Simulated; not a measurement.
# S4Rb4Tl2, a composed functional: a self-consistent calculation at fixed positions

Program: an electronic-structure code (development build), plane waves with its own PAW datasets. The cell is a known structure type with other elements put in, then strained and with its atoms displaced. It was generated, and needn't be a real material.

## Input

Lengths are in Å, energies in eV and positions fractional. Keys for the starting density, mixing and convergence are left out.

```yaml
crystal:
  lattice:
    - [-0.010917, 0.011248, 6.618847]
    - [7.474104, 0.021885, -0.012346]
    - [3.762708, 7.029475, -3.303857]
  atoms:
    - { symbol: S, position: [0.891888, 0.249861, 0.825264] }
    - { symbol: S, position: [0.101129, 0.720995, 0.192033] }
    - { symbol: S, position: [0.611068, 0.100335, 0.217394] }
    - { symbol: S, position: [0.411385, 0.903922, 0.826851] }
    - { symbol: Rb, position: [0.165375, 0.19346, 0.307301] }
    - { symbol: Rb, position: [0.838656, 0.832171, 0.668653] }
    - { symbol: Rb, position: [0.316206, 0.511392, 0.6799] }
    - { symbol: Rb, position: [0.642976, 0.528582, 0.29946] }
    - { symbol: Tl, position: [0.271823, 0.00718, 0.018726] }
    - { symbol: Tl, position: [0.728044, 0.969923, 0.997452] }
kpoints:
  mp_grid: { grid: [3, 3, 3], shift: [0.0, 0.5, 0.5] }
magnetization:
  spin_polarized: false
scf:
  occupations: { method: fermi_dirac }
  lower_state_search: "off"
hamiltonian:
  pseudopotentials: { kind: paw }
  xc: { exchange: b88, correlation: vwn5 }
basis:
  ecutwfc: 420
```

## Result

- Free energy: -40153.2855 eV per cell, -4015.3286 eV per atom (its zero depends on the PAW datasets)
- Energy extrapolated to zero smearing: -40153.1974 eV per cell
- Valence electrons: 86
- k-points at the start of the run: 14
- Spin: not polarised

Electrons near each atom are the smooth valence density's integral over a sphere (radii in Å: S 1.32, Rb 1.40, Tl 1.40). The spheres may overlap, only waves up to 11 Å⁻¹ are summed, and the values aren't ionic charges.

| Atom | Electrons |
|---|---|
| S 1 | 5.36 |
| S 2 | 5.36 |
| S 3 | 5.32 |
| S 4 | 5.52 |
| Rb 5 | 7.46 |
| Rb 6 | 7.47 |
| Rb 7 | 7.45 |
| Rb 8 | 7.47 |
| Tl 9 | 11.53 |
| Tl 10 | 11.58 |

Long-wave Fourier components of the smooth valence density, as its integral over the cell times exp(-iG·r), in electrons:

| h k l | d, Å | Re | Im |
|---|---|---|---|
| 0 0 1 | 7.024 | 18.8 | -2.84 |
| 0 1 1 | 6.614 | 19.7 | 0.90 |
| 0 1 0 | 6.582 | 21.4 | 2.63 |
| 1 0 0 | 5.995 | -3.06 | -0.22 |
| 1 0 -1 | 5.980 | -1.66 | -1.27 |
| 1 -1 -1 | 4.963 | 1.80 | 0.95 |
| 1 1 0 | 4.947 | -4.07 | 1.09 |
| 1 1 1 | 4.057 | -8.42 | -1.75 |
| 1 -1 -2 | 4.056 | -1.05 | 0.82 |
| 1 -1 0 | 4.051 | 3.34 | 3.17 |
| 1 1 -1 | 4.032 | 2.38 | -4.01 |
| 0 1 2 | 3.979 | 28.0 | 1.97 |
| 0 1 -1 | 3.958 | 26.7 | 0.15 |
| 1 0 1 | 3.829 | -3.48 | 1.07 |

This state isn't known to be the ground state.
